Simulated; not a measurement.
# SrCd2Cl6, a composed functional: a self-consistent calculation at fixed positions

Program: an electronic-structure code (development build), plane waves with its own PAW datasets. The cell is a known structure type with other elements put in, then strained and with its atoms displaced. It was generated, and needn't be a real material.

## Input

Lengths are in Å, energies in eV and positions fractional. Keys for the starting density, mixing and convergence are left out.

```yaml
crystal:
  lattice:
    - [3.319356, 5.699817, -0.063297]
    - [-3.36199, 5.724432, -0.005815]
    - [-0.055401, -0.038457, 6.272127]
  atoms:
    - { symbol: Sr, position: [0.018169, 0.995513, 0.9772] }
    - { symbol: Cd, position: [0.318813, 0.361045, 0.51281] }
    - { symbol: Cd, position: [0.654604, 0.667867, 0.490974] }
    - { symbol: Cl, position: [0.643539, 0.381276, 0.275528] }
    - { symbol: Cl, position: [0.013529, 0.635535, 0.271379] }
    - { symbol: Cl, position: [0.307611, 0.0441, 0.273042] }
    - { symbol: Cl, position: [0.017361, 0.372098, 0.691184] }
    - { symbol: Cl, position: [0.339809, 0.646939, 0.721516] }
    - { symbol: Cl, position: [0.609827, 0.978429, 0.747019] }
kpoints:
  mp_grid: { grid: [3, 3, 3], shift: [0.0, 0.5, 0.0] }
magnetization:
  spin_polarized: false
scf:
  occupations: { method: cold, width: 0.0768 }
  lower_state_search: "off"
hamiltonian:
  pseudopotentials: { kind: paw }
  xc:
    exchange: { pbe: { weight: 1.0, kappa: 0.854, mu: 0.2638 } }
    correlation: pbe
basis:
  ecutwfc: 420
```

## Result

- Free energy: -26699.9913 eV per cell, -2966.6657 eV per atom (its zero depends on the PAW datasets)
- Energy extrapolated to zero smearing: -26699.9913 eV per cell
- Valence electrons: 92
- k-points at the start of the run: 14
- Spin: not polarised

Electrons near each atom are the smooth valence density's integral over a sphere (radii in Å: Sr 1.40, Cd 1.40, Cl 1.28). The spheres may overlap, only waves up to 11 Å⁻¹ are summed, and the values aren't ionic charges.

| Atom | Electrons |
|---|---|
| Sr 1 | 7.96 |
| Cd 2 | 18.91 |
| Cd 3 | 18.73 |
| Cl 4 | 6.29 |
| Cl 5 | 6.29 |
| Cl 6 | 6.27 |
| Cl 7 | 6.38 |
| Cl 8 | 6.34 |
| Cl 9 | 6.25 |

Long-wave Fourier components of the smooth valence density, as its integral over the cell times exp(-iG·r), in electrons:

| h k l | d, Å | Re | Im |
|---|---|---|---|
| 0 0 1 | 6.271 | -33.9 | 1.15 |
| 0 1 0 | 5.786 | -16.7 | 2.13 |
| 1 0 0 | 5.748 | -11.4 | -5.60 |
| 1 1 0 | 5.712 | -12.6 | -1.61 |
| 1 0 -1 | 4.283 | 18.4 | 2.70 |
| 0 1 1 | 4.271 | 25.9 | 0.75 |
| 1 1 -1 | 4.249 | 23.3 | 1.79 |
| 0 1 -1 | 4.234 | 26.8 | -2.05 |
| 1 1 1 | 4.197 | 17.7 | -0.62 |
| 1 0 1 | 4.193 | 22.8 | 0.41 |
| 1 -1 0 | 3.340 | 23.0 | 3.29 |
| 1 2 0 | 3.319 | 19.7 | -3.02 |
| 2 1 0 | 3.297 | 23.2 | 1.83 |
| 0 0 2 | 3.135 | 11.2 | -0.03 |

This state isn't known to be the ground state.
